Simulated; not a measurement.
# Sn2Ge2Y, PBE: a self-consistent calculation at fixed positions

Program: an electronic-structure code (development build), plane waves with its own PAW datasets. The cell is a crystal's, with a point defect. It was generated, and needn't be a real material.

## Input

Lengths are in Å, energies in eV and positions fractional. Keys for the starting density, mixing and convergence are left out.

```yaml
crystal:
  lattice:
    - [5.598829, 0.008448, 0.023249]
    - [0.008448, 5.52811, 0.002316]
    - [0.023249, 0.002316, 5.563952]
  atoms:
    - { symbol: Sn, position: [0.497696, 0.500092, 0.47099] }
    - { symbol: Sn, position: [0.045291, 0.510706, 0.507404] }
    - { symbol: Ge, position: [0.498414, 0.024087, 0.489481] }
    - { symbol: Ge, position: [0.498767, 0.494526, 0.032861] }
    - { symbol: "Y", position: [0.993388, 0.001679, 0.011992] }
kpoints:
  mp_grid: { grid: [3, 3, 3], shift: [0.0, 0.5, 0.5] }
magnetization:
  spin_polarized: false
scf:
  occupations: { method: fermi_dirac }
  lower_state_search: "off"
hamiltonian:
  pseudopotentials: { kind: paw }
  xc: pbe
basis:
  ecutwfc: 420
```

## Result

- Free energy: -24483.2974 eV per cell, -4896.6595 eV per atom (its zero depends on the PAW datasets)
- Energy extrapolated to zero smearing: -24483.2097 eV per cell
- Valence electrons: 67
- k-points at the start of the run: 14
- Spin: not polarised

Electrons near each atom are the smooth valence density's integral over a sphere (radii in Å: Sn 1.40, Ge 1.40, Y 1.40). The spheres may overlap, only waves up to 11 Å⁻¹ are summed, and the values aren't ionic charges.

| Atom | Electrons |
|---|---|
| Sn 1 | 12.47 |
| Sn 2 | 12.21 |
| Ge 3 | 12.59 |
| Ge 4 | 12.66 |
| Y 5 | 8.53 |

Long-wave Fourier components of the smooth valence density, as its integral over the cell times exp(-iG·r), in electrons:

| h k l | d, Å | Re | Im |
|---|---|---|---|
| 1 0 0 | 5.599 | -16.8 | -3.32 |
| 0 0 1 | 5.564 | -15.0 | -5.54 |
| 0 1 0 | 5.528 | -15.1 | -1.58 |
| 1 0 1 | 3.963 | 7.09 | 7.94 |
| 1 1 0 | 3.940 | 7.26 | 5.76 |
| 1 0 -1 | 3.930 | 6.86 | -1.50 |
| 1 -1 0 | 3.928 | 6.91 | 0.55 |
| 0 1 1 | 3.923 | 4.26 | 2.87 |
| 0 1 -1 | 3.920 | 4.70 | -1.80 |
| 1 1 1 | 3.225 | 24.7 | -7.66 |
| 1 -1 1 | 3.217 | 24.7 | -4.13 |
| 1 1 -1 | 3.205 | 24.5 | -0.14 |
| 1 -1 -1 | 3.201 | 25.1 | 3.41 |
| 2 0 0 | 2.799 | 37.2 | -3.18 |

This state isn't known to be the ground state.
